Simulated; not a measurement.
# H, PBE: a self-consistent calculation at fixed positions

Program: an electronic-structure code (development build), plane waves with its own PAW datasets. The system is an isolated atom, molecule or cluster in a periodic box.

## Input

Lengths are in Å, energies in eV and positions fractional. Keys for the starting density, mixing and convergence are left out.

```yaml
crystal:
  lattice:
    - [9.170753, 0.0, 0.0]
    - [0.0, 5.795898, 0.0]
    - [0.0, 0.0, 9.225278]
  atoms:
    - { symbol: H, position: [0.280212, 0.893088, 0.321986] }
kpoints:
  mp_grid: { grid: [1, 1, 1], shift: [0.0, 0.0, 0.0] }
magnetization:
  spin_polarized: false
scf:
  occupations: { method: fermi_dirac }
  lower_state_search: "off"
hamiltonian:
  pseudopotentials: { kind: paw }
  xc: pbe
basis:
  ecutwfc: 420
```

## Result

- Free energy: -12.6398 eV per cell, -12.6398 eV per atom (its zero depends on the PAW datasets)
- Energy extrapolated to zero smearing: -12.5705 eV per cell
- Valence electrons: 1
- k-points at the start of the run: 1
- Spin: not polarised

Electrons near each atom are the smooth valence density's integral over a sphere (radii in Å: H 0.66). The spheres may overlap, only waves up to 11 Å⁻¹ are summed, and the values aren't ionic charges.

| Atom | Electrons |
|---|---|
| H 1 | 0.41 |

Long-wave Fourier components of the smooth valence density, as its integral over the cell times exp(-iG·r), in electrons:

| h k l | d, Å | Re | Im |
|---|---|---|---|
| 0 0 1 | 9.225 | -0.40 | -0.83 |
| 1 0 0 | 9.171 | -0.17 | -0.91 |
| 1 0 1 | 6.504 | -0.69 | 0.51 |
| 1 0 -1 | 6.504 | 0.83 | 0.22 |
| 0 1 0 | 5.796 | 0.64 | 0.51 |
| 0 1 1 | 4.908 | 0.17 | -0.75 |
| 0 1 -1 | 4.908 | -0.69 | 0.33 |
| 1 1 0 | 4.899 | 0.35 | -0.68 |
| 1 -1 0 | 4.899 | -0.58 | -0.50 |
| 0 0 2 | 4.613 | -0.46 | 0.59 |
| 2 0 0 | 4.585 | -0.69 | 0.28 |
| 1 1 1 | 4.327 | -0.72 | -0.02 |
| 1 1 -1 | 4.327 | 0.43 | 0.58 |
| 1 -1 1 | 4.327 | -0.18 | 0.69 |

This state isn't known to be the ground state.
